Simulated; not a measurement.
# F6CdTi, r2SCAN: a self-consistent calculation at fixed positions

Program: an electronic-structure code (development build), plane waves with its own PAW datasets. The cell is strained, with displaced atoms. It was generated, and needn't be a real material.

## Input

Lengths are in Å, energies in eV and positions fractional. Keys for the starting density, mixing and convergence are left out.

```yaml
crystal:
  lattice:
    - [5.373274, -0.145395, 0.084661]
    - [-2.812553, 4.669649, 0.061867]
    - [-2.653899, 1.71119, 4.80207]
  atoms:
    - { symbol: F, position: [0.381817, 0.954351, 0.20021] }
    - { symbol: F, position: [0.028321, 0.205598, 0.215343] }
    - { symbol: F, position: [0.78181, 0.616443, 0.214869] }
    - { symbol: F, position: [0.623248, 0.043562, 0.788035] }
    - { symbol: F, position: [0.960675, 0.776937, 0.790336] }
    - { symbol: F, position: [0.209449, 0.372597, 0.789271] }
    - { symbol: Cd, position: [0.998188, 0.993179, 0.995666] }
    - { symbol: Ti, position: [0.495381, 0.51105, 0.487527] }
kpoints:
  mp_grid: { grid: [4, 4, 4], shift: [0.0, 0.0, 0.0] }
magnetization:
  spin_polarized: false
scf:
  occupations: { method: fermi_dirac }
  lower_state_search: "off"
hamiltonian:
  pseudopotentials: { kind: paw }
  xc: r2scan
basis:
  ecutwfc: 500
```

## Result

- Free energy: -15627.2616 eV per cell, -1953.4077 eV per atom (its zero depends on the PAW datasets)
- Energy extrapolated to zero smearing: -15627.1814 eV per cell
- Valence electrons: 74
- k-points at the start of the run: 36
- Spin: not polarised

Electrons near each atom are the smooth valence density's integral over a sphere (radii in Å: F 0.96, Cd 1.40, Ti 1.40). The spheres may overlap, only waves up to 11 Å⁻¹ are summed, and the values aren't ionic charges.

| Atom | Electrons |
|---|---|
| F 1 | 6.71 |
| F 2 | 6.68 |
| F 3 | 6.76 |
| F 4 | 6.72 |
| F 5 | 6.71 |
| F 6 | 6.78 |
| Cd 7 | 20.37 |
| Ti 8 | 9.89 |

Long-wave Fourier components of the smooth valence density, as the integral over the cell of the density times exp(-iG·r), in electrons:

| h k l | d, Å | Re | Im |
|---|---|---|---|
| 0 0 1 | 4.804 | 17.0 | -0.20 |
| 1 -1 -1 | 4.502 | 12.1 | -1.15 |
| 1 0 0 | 4.380 | 13.4 | 0.60 |
| 0 1 0 | 4.315 | 13.2 | 1.20 |
| 1 -1 0 | 3.975 | 24.2 | 0.44 |
| 0 1 1 | 3.954 | 25.2 | 1.16 |
| 1 0 -1 | 3.747 | 23.1 | -1.09 |
| 1 0 1 | 2.890 | 21.5 | 1.21 |
| 1 -1 -2 | 2.862 | 21.1 | -2.69 |
| 0 1 -1 | 2.772 | 20.9 | -0.44 |
| 1 -2 -1 | 2.723 | 5.09 | -0.01 |
| 2 -1 -1 | 2.683 | 3.10 | 0.13 |
| 1 1 0 | 2.596 | 5.00 | -0.07 |
| 0 1 2 | 2.493 | 2.01 | 0.02 |

This state isn't known to be the ground state.
